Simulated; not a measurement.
# O6Sr2ReLa, PBEsol: a self-consistent calculation at fixed positions

Program: an electronic-structure code (development build), plane waves with its own PAW datasets. The cell is a known structure type with other elements put in, at an estimated volume. It was generated, and needn't be a real material.

## Input

Lengths are in Å, energies in eV and positions fractional. Keys for the starting density, mixing and convergence are left out.

```yaml
crystal:
  lattice:
    - [0.0, 4.168387, 4.168387]
    - [4.168387, 0.0, 4.168387]
    - [4.168387, 4.168387, 0.0]
  atoms:
    - { symbol: O, position: [0.75, 0.25, 0.25] }
    - { symbol: O, position: [0.25, 0.75, 0.25] }
    - { symbol: O, position: [0.25, 0.75, 0.75] }
    - { symbol: O, position: [0.75, 0.25, 0.75] }
    - { symbol: O, position: [0.25, 0.25, 0.75] }
    - { symbol: O, position: [0.75, 0.75, 0.25] }
    - { symbol: Sr, position: [0.25, 0.25, 0.25] }
    - { symbol: Sr, position: [0.75, 0.75, 0.75] }
    - { symbol: Re, position: [0.0, 0.0, 0.0] }
    - { symbol: La, position: [0.5, 0.5, 0.5] }
kpoints:
  mp_grid: { grid: [4, 4, 4], shift: [0.0, 0.0, 0.0] }
magnetization:
  spin_polarized: false
scf:
  occupations: { method: fermi_dirac }
  lower_state_search: "off"
hamiltonian:
  pseudopotentials: { kind: paw }
  xc: pbesol
basis:
  ecutwfc: 420
```

## Result

- Free energy: -27254.0844 eV per cell, -2725.4084 eV per atom (its zero depends on the PAW datasets)
- Energy extrapolated to zero smearing: -27253.9900 eV per cell
- Valence electrons: 82
- k-points at the start of the run: 8
- Spin: not polarised

Electrons near each atom are the smooth valence density's integral over a sphere (radii in Å: O 0.95, Sr 1.40, Re 1.40, La 1.40). The spheres may overlap, only waves up to 11 Å⁻¹ are summed, and the values aren't ionic charges.

| Atom | Electrons |
|---|---|
| O 1 | 5.69 |
| O 2 | 5.69 |
| O 3 | 5.69 |
| O 4 | 5.69 |
| O 5 | 5.69 |
| O 6 | 5.69 |
| Sr 7 | 7.95 |
| Sr 8 | 7.95 |
| Re 9 | 13.69 |
| La 10 | 9.34 |

Long-wave Fourier components of the smooth valence density, as its integral over the cell times exp(-iG·r), in electrons:

| h k l | d, Å | Re | Im |
|---|---|---|---|
| 0 0 1 | 4.813 | 4.09 | 0.00 |
| 0 1 0 | 4.813 | 4.09 | 0.00 |
| 1 0 0 | 4.813 | 4.09 | 0.00 |
| 1 1 1 | 4.813 | 4.09 | 0.00 |
| 0 1 1 | 4.168 | 14.9 | 0.00 |
| 1 0 1 | 4.168 | 14.9 | 0.00 |
| 1 1 0 | 4.168 | 14.9 | 0.00 |
| 1 2 1 | 2.947 | 12.1 | 0.00 |
| 2 1 1 | 2.947 | 12.1 | 0.00 |
| 0 1 -1 | 2.947 | 12.1 | 0.00 |
| 1 0 -1 | 2.947 | 12.1 | 0.00 |
| 1 1 2 | 2.947 | 12.1 | 0.00 |
| 1 -1 0 | 2.947 | 12.1 | 0.00 |
| 0 1 2 | 2.514 | 3.58 | 0.00 |

This state isn't known to be the ground state.
